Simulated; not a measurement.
# BaZn2Si2, r2SCAN: a self-consistent calculation at fixed positions

Program: an electronic-structure code (development build), plane waves with its own PAW datasets. The cell is a known structure type with other elements put in, at an estimated volume. It was generated, and needn't be a real material.

## Input

Lengths are in Å, energies in eV and positions fractional. Keys for the starting density, mixing and convergence are left out.

```yaml
crystal:
  lattice:
    - [0.0, 4.669143, 0.0]
    - [4.669143, 0.0, 0.0]
    - [2.334572, 2.334572, -5.567828]
  atoms:
    - { symbol: Ba, position: [0.0, 0.0, 0.0] }
    - { symbol: Zn, position: [0.75, 0.25, 0.5] }
    - { symbol: Zn, position: [0.25, 0.75, 0.5] }
    - { symbol: Si, position: [0.388, 0.388, 0.224] }
    - { symbol: Si, position: [0.612, 0.612, 0.776] }
kpoints:
  mp_grid: { grid: [4, 4, 3], shift: [0.5, 0.5, 0.5] }
magnetization:
  spin_polarized: false
scf:
  occupations: { method: fermi_dirac, width: 0.0577 }
  lower_state_search: "off"
hamiltonian:
  pseudopotentials: { kind: paw }
  xc: r2scan
basis:
  ecutwfc: 500
```

## Result

- Free energy: -13895.0184 eV per cell, -2779.0037 eV per atom (its zero depends on the PAW datasets)
- Energy extrapolated to zero smearing: -13895.0106 eV per cell
- Valence electrons: 42
- k-points at the start of the run: 16
- Spin: not polarised

Electrons near each atom are the smooth valence density's integral over a sphere (radii in Å: Ba 1.40, Zn 1.40, Si 1.40). The spheres may overlap, only waves up to 11 Å⁻¹ are summed, and the values aren't ionic charges.

| Atom | Electrons |
|---|---|
| Ba 1 | 7.37 |
| Zn 2 | 11.03 |
| Zn 3 | 11.03 |
| Si 4 | 3.09 |
| Si 5 | 3.09 |

Long-wave Fourier components of the smooth valence density, as its integral over the cell times exp(-iG·r), in electrons:

| h k l | d, Å | Re | Im |
|---|---|---|---|
| 0 0 1 | 5.568 | -13.4 | 0.00 |
| 0 1 1 | 4.306 | 2.23 | 0.00 |
| 1 0 1 | 4.306 | 2.23 | 0.00 |
| 0 1 0 | 4.306 | 2.24 | 0.00 |
| 1 0 0 | 4.306 | 2.24 | 0.00 |
| 1 1 1 | 3.302 | -11.1 | 0.00 |
| 1 -1 0 | 3.302 | -11.2 | 0.00 |
| 0 1 2 | 2.906 | 4.26 | 0.00 |
| 0 1 -1 | 2.906 | 4.26 | 0.00 |
| 1 0 2 | 2.906 | 4.26 | 0.00 |
| 1 0 -1 | 2.906 | 4.26 | 0.00 |
| 1 1 0 | 2.840 | 19.7 | 0.00 |
| 1 1 2 | 2.840 | 19.7 | 0.00 |
| 1 -1 1 | 2.840 | 19.7 | 0.00 |

This state isn't known to be the ground state.
